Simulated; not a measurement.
# K2NaF6Ti, r2SCAN: a self-consistent calculation at fixed positions

Program: an electronic-structure code (development build), plane waves with its own PAW datasets. The cell is a known structure type with other elements put in, then strained and with its atoms displaced. It was generated, and needn't be a real material.

## Input

Lengths are in Å, energies in eV and positions fractional. Keys for the starting density, mixing and convergence are left out.

```yaml
crystal:
  lattice:
    - [-0.067076, 4.226677, 4.235427]
    - [4.265378, -0.039775, 4.208126]
    - [4.314351, 4.248348, -0.088747]
  atoms:
    - { symbol: K, position: [0.2587, 0.26953, 0.227371] }
    - { symbol: K, position: [0.746717, 0.76242, 0.753574] }
    - { symbol: Na, position: [0.490186, 0.494703, 0.521809] }
    - { symbol: F, position: [0.755183, 0.233286, 0.249526] }
    - { symbol: F, position: [0.233548, 0.771284, 0.222372] }
    - { symbol: F, position: [0.245417, 0.73692, 0.773086] }
    - { symbol: F, position: [0.768537, 0.236416, 0.748694] }
    - { symbol: F, position: [0.216092, 0.242577, 0.771936] }
    - { symbol: F, position: [0.758595, 0.758304, 0.248892] }
    - { symbol: Ti, position: [0.009145, 0.005637, 0.006004] }
kpoints:
  mp_grid: { grid: [4, 4, 4], shift: [0.0, 0.5, 0.5] }
magnetization:
  spin_polarized: false
scf:
  occupations: { method: cold, width: 0.013 }
  lower_state_search: "off"
hamiltonian:
  pseudopotentials: { kind: paw }
  xc: r2scan
basis:
  ecutwfc: 500
```

## Result

- Free energy: -11951.3304 eV per cell, -1195.1330 eV per atom (its zero depends on the PAW datasets)
- Energy extrapolated to zero smearing: -11951.3298 eV per cell
- Valence electrons: 81
- k-points at the start of the run: 32
- Spin: not polarised

Electrons near each atom are the smooth valence density's integral over a sphere (radii in Å: K 1.40, Na 1.40, F 0.96, Ti 1.40). The spheres may overlap, only waves up to 11 Å⁻¹ are summed, and the values aren't ionic charges.

| Atom | Electrons |
|---|---|
| K 1 | 7.80 |
| K 2 | 7.79 |
| Na 3 | 8.53 |
| F 4 | 6.73 |
| F 5 | 6.76 |
| F 6 | 6.72 |
| F 7 | 6.73 |
| F 8 | 6.76 |
| F 9 | 6.72 |
| Ti 10 | 11.33 |

Long-wave Fourier components of the smooth valence density, as the integral over the cell of the density times exp(-iG·r), in electrons:

| h k l | d, Å | Re | Im |
|---|---|---|---|
| 0 0 1 | 5.005 | 5.85 | 0.76 |
| 1 0 0 | 4.971 | 4.69 | -0.78 |
| 0 1 0 | 4.931 | 3.53 | -0.55 |
| 1 1 1 | 4.869 | 4.43 | -0.63 |
| 0 1 1 | 4.322 | 16.0 | -1.21 |
| 1 1 0 | 4.265 | 16.4 | 1.21 |
| 1 0 1 | 4.257 | 16.4 | -3.77 |
| 1 0 -1 | 3.078 | 13.2 | -3.07 |
| 1 -1 0 | 3.040 | 13.2 | 2.68 |
| 0 1 -1 | 3.035 | 13.0 | 1.94 |
| 1 1 2 | 3.026 | 13.0 | -4.11 |
| 1 2 1 | 2.995 | 12.8 | -3.81 |
| 2 1 1 | 2.991 | 13.2 | -3.33 |
| 0 1 2 | 2.619 | -1.08 | 0.81 |

This state isn't known to be the ground state.
